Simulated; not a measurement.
# Au2Sb4La2, a composed functional: a self-consistent calculation at fixed positions

Program: an electronic-structure code (development build), plane waves with its own PAW datasets. The cell matches entry 1510213 of the Crystallography Open Database, at 0.992 times its volume per atom.

## Input

Lengths are in Å, energies in eV and positions fractional. Keys for the starting density, mixing and convergence are left out.

```yaml
crystal:
  lattice:
    - [4.423948, 0.0, 0.0]
    - [0.0, 4.423948, 0.0]
    - [0.0, 0.0, 10.403657]
  atoms:
    - { symbol: Au, position: [0.75, 0.25, 0.0] }
    - { symbol: Au, position: [0.25, 0.75, 0.0] }
    - { symbol: Sb, position: [0.25, 0.25, 0.1694] }
    - { symbol: Sb, position: [0.75, 0.75, 0.8306] }
    - { symbol: La, position: [0.25, 0.25, 0.75315] }
    - { symbol: La, position: [0.75, 0.75, 0.24685] }
    - { symbol: Sb, position: [0.75, 0.25, 0.5] }
    - { symbol: Sb, position: [0.25, 0.75, 0.5] }
kpoints:
  mp_grid: { grid: [3, 3, 1], shift: [0, 0, 0] }
magnetization:
  spin_polarized: false
scf:
  occupations: { method: fermi_dirac }
hamiltonian:
  pseudopotentials: { kind: paw }
  xc: { exchange: pbe, correlation: pbe, exx: { coeff: 0.056 } }
basis:
  ecutwfc: 420
```

## Result

The hybrid ran on the mesh above. Its free energy and density were then corrected to a 4×4×2 mesh, by adding the change that a PBE run showed between the two meshes.

- Free energy: -64747.6331 eV per cell, -8093.4541 eV per atom (its zero depends on the PAW datasets)
- Valence electrons: 120
- k-points at the start of the run: 3
- Spin: not polarised

Electrons near each atom are the smooth valence density's integral over a sphere (radii in Å: Au 1.40, Sb 1.40, La 1.40). The spheres may overlap, only waves up to 11 Å⁻¹ are summed, and the values aren't ionic charges.

| Atom | Electrons |
|---|---|
| Au 1 | 17.92 |
| Au 2 | 17.92 |
| Sb 3 | 13.24 |
| Sb 4 | 13.24 |
| La 5 | 8.22 |
| La 6 | 8.22 |
| Sb 7 | 13.07 |
| Sb 8 | 13.07 |

Long-wave Fourier components of the smooth valence density, as its integral over the cell times exp(-iG·r), in electrons:

| h k l | d, Å | Re | Im |
|---|---|---|---|
| 0 0 1 | 10.404 | 22.1 | 0.00 |
| 0 0 2 | 5.202 | 28.4 | 0.00 |
| 0 1 1 | 4.071 | -7.13 | 0.00 |
| 0 1 -1 | 4.071 | 7.13 | 0.00 |
| 1 0 1 | 4.071 | -7.13 | 0.00 |
| 1 0 -1 | 4.071 | 7.13 | 0.00 |
| 0 0 3 | 3.468 | -13.9 | 0.00 |
| 0 1 2 | 3.370 | -16.1 | 0.00 |
| 0 1 -2 | 3.370 | 16.1 | 0.00 |
| 1 0 2 | 3.370 | -16.1 | 0.00 |
| 1 0 -2 | 3.370 | 16.1 | 0.00 |
| 1 1 0 | 3.128 | 15.9 | 0.00 |
| 1 -1 0 | 3.128 | -15.9 | 0.00 |
| 1 1 1 | 2.996 | -3.06 | 0.00 |

This state isn't known to be the ground state.
